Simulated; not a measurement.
# O6F2K6C2, PBE: a self-consistent calculation at fixed positions

Program: an electronic-structure code (development build), plane waves with its own PAW datasets. The cell is a slab in vacuum. It was generated, and needn't be a real material.

## Input

Lengths are in Å, energies in eV and positions fractional. Keys for the starting density, mixing and convergence are left out.

```yaml
crystal:
  lattice:
    - [6.967723, 0.0, 0.0]
    - [2.888564, 6.626042, 0.0]
    - [0.0, 0.0, 22.90302894]
  atoms:
    - { symbol: O, position: [0.937221, 0.81338, 0.55577688] }
    - { symbol: O, position: [0.022134, 0.873699, 0.46424769] }
    - { symbol: O, position: [0.717505, 0.104286, 0.51012757] }
    - { symbol: O, position: [0.481806, 0.713379, 0.59477006] }
    - { symbol: O, position: [0.130357, 0.320575, 0.4243458] }
    - { symbol: O, position: [0.428741, 0.091664, 0.3791234] }
    - { symbol: F, position: [0.211041, 0.266947, 0.57431664] }
    - { symbol: F, position: [0.574606, 0.596796, 0.44426187] }
    - { symbol: K, position: [0.784117, 0.21543, 0.3953943] }
    - { symbol: K, position: [0.578871, 0.073267, 0.62274375] }
    - { symbol: K, position: [0.32851, 0.492764, 0.50839411] }
    - { symbol: K, position: [0.375492, 0.971521, 0.49273548] }
    - { symbol: K, position: [0.842253, 0.450513, 0.52616725] }
    - { symbol: K, position: [0.826732, 0.689878, 0.37725625] }
    - { symbol: C, position: [0.893132, 0.933437, 0.50956697] }
    - { symbol: C, position: [0.2593, 0.259451, 0.38083813] }
kpoints:
  mp_grid: { grid: [3, 3, 1], shift: [0.0, 0.0, 0.0] }
magnetization:
  spin_polarized: false
scf:
  occupations: { method: fermi_dirac }
hamiltonian:
  pseudopotentials: { kind: paw }
  xc: pbe
basis:
  ecutwfc: 420
efield:
  axis: 3
  dipole_correction: true
  amplitude: -0.24
```

## Result

- Free energy: -14753.6641 eV per cell, -922.1040 eV per atom (its zero depends on the PAW datasets)
- Energy extrapolated to zero smearing: -14753.4490 eV per cell
- Valence electrons: 112
- k-points at the start of the run: 5
- Spin: not polarised

Electrons near each atom are the smooth valence density's integral over a sphere (radii in Å: O 0.95, F 0.96, K 1.40, C 1.06). The spheres may overlap, only waves up to 11 Å⁻¹ are summed, and the values aren't ionic charges.

| Atom | Electrons |
|---|---|
| O 1 | 5.82 |
| O 2 | 5.86 |
| O 3 | 5.84 |
| O 4 | 5.29 |
| O 5 | 5.85 |
| O 6 | 5.80 |
| F 7 | 6.67 |
| F 8 | 6.68 |
| K 9 | 7.82 |
| K 10 | 7.81 |
| K 11 | 7.85 |
| K 12 | 7.84 |
| K 13 | 7.84 |
| K 14 | 7.80 |
| C 15 | 5.47 |
| C 16 | 4.89 |

Long-wave Fourier components of the smooth valence density, as the integral over the cell of the density times exp(-iG·r), in electrons:

| h k l | d, Å | Re | Im |
|---|---|---|---|
| 0 0 1 | 22.903 | -98.1 | -7.78 |
| 0 0 2 | 11.451 | 63.1 | 10.5 |
| 0 0 3 | 7.634 | -23.8 | -6.45 |
| 0 1 0 | 6.626 | 6.60 | -6.69 |
| 1 0 0 | 6.387 | -5.63 | 6.37 |
| 0 1 1 | 6.365 | -8.02 | 7.46 |
| 0 1 -1 | 6.365 | -1.27 | 1.84 |
| 1 0 1 | 6.152 | 5.98 | -9.52 |
| 1 0 -1 | 6.152 | 0.64 | 0.37 |
| 1 1 0 | 5.934 | -14.6 | 4.48 |
| 1 1 1 | 5.744 | 6.37 | -0.98 |
| 1 1 -1 | 5.744 | 12.9 | -6.00 |
| 0 1 2 | 5.735 | 5.39 | -3.49 |
| 0 1 -2 | 5.735 | -5.04 | 4.19 |

This state isn't known to be the ground state.
